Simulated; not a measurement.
# Cl2N2Zr2Cu, PBE: a self-consistent calculation at fixed positions

Program: an electronic-structure code (development build), plane waves with its own PAW datasets. The cell is a crystal's, with a point defect. It was generated, and needn't be a real material.

## Input

Lengths are in Å, energies in eV and positions fractional. Keys for the starting density, mixing and convergence are left out.

```yaml
crystal:
  lattice:
    - [1.863551, 3.263546, 0.028022]
    - [-1.898913, 3.283962, 0.084652]
    - [-0.133154, -2.016003, 10.150518]
  atoms:
    - { symbol: Cl, position: [0.38789, 0.394595, 0.15179] }
    - { symbol: Cl, position: [0.617766, 0.594943, 0.828585] }
    - { symbol: "N", position: [0.228233, 0.191586, 0.640072] }
    - { symbol: "N", position: [0.799457, 0.796142, 0.399234] }
    - { symbol: Zr, position: [0.14697, 0.091542, 0.357949] }
    - { symbol: Zr, position: [0.814047, 0.916289, 0.631162] }
    - { symbol: Cu, position: [0.086483, 0.055188, 0.048136] }
kpoints:
  mp_grid: { grid: [6, 6, 2], shift: [0.0, 0.5, 0.0] }
magnetization:
  spin_polarized: false
scf:
  occupations: { method: fermi_dirac }
  lower_state_search: "off"
hamiltonian:
  pseudopotentials: { kind: paw }
  xc: pbe
basis:
  ecutwfc: 420
```

## Result

- Free energy: -17925.9722 eV per cell, -2560.8532 eV per atom (its zero depends on the PAW datasets)
- Energy extrapolated to zero smearing: -17925.9280 eV per cell
- Valence electrons: 67
- k-points at the start of the run: 36
- Spin: not polarised

Electrons near each atom are the smooth valence density's integral over a sphere (radii in Å: Cl 1.28, N 1.02, Zr 1.40, Cu 1.40). The spheres may overlap, only waves up to 11 Å⁻¹ are summed, and the values aren't ionic charges.

| Atom | Electrons |
|---|---|
| Cl 1 | 6.30 |
| Cl 2 | 6.19 |
| N 3 | 4.91 |
| N 4 | 4.87 |
| Zr 5 | 10.02 |
| Zr 6 | 10.22 |
| Cu 7 | 18.33 |

Long-wave Fourier components of the smooth valence density, as its integral over the cell times exp(-iG·r), in electrons:

| h k l | d, Å | Re | Im |
|---|---|---|---|
| 0 0 1 | 10.180 | 3.03 | -4.61 |
| 0 0 2 | 5.090 | 7.15 | -10.5 |
| 0 0 3 | 3.393 | 17.1 | -14.2 |
| 0 1 0 | 3.271 | 21.3 | -5.50 |
| 1 1 -1 | 3.242 | 18.7 | -7.37 |
| 1 0 0 | 3.226 | 15.0 | -7.05 |
| 1 1 0 | 3.222 | 4.37 | -11.5 |
| 1 0 -1 | 3.181 | 13.7 | -3.40 |
| 0 1 -1 | 3.175 | 6.95 | -1.51 |
| 0 1 1 | 3.057 | -3.44 | -9.94 |
| 1 0 1 | 2.979 | -4.74 | -13.7 |
| 1 1 -2 | 2.972 | -0.92 | -3.02 |
| 1 1 1 | 2.925 | 9.88 | -15.2 |
| 1 0 -2 | 2.877 | 16.6 | 0.54 |

This state isn't known to be the ground state.
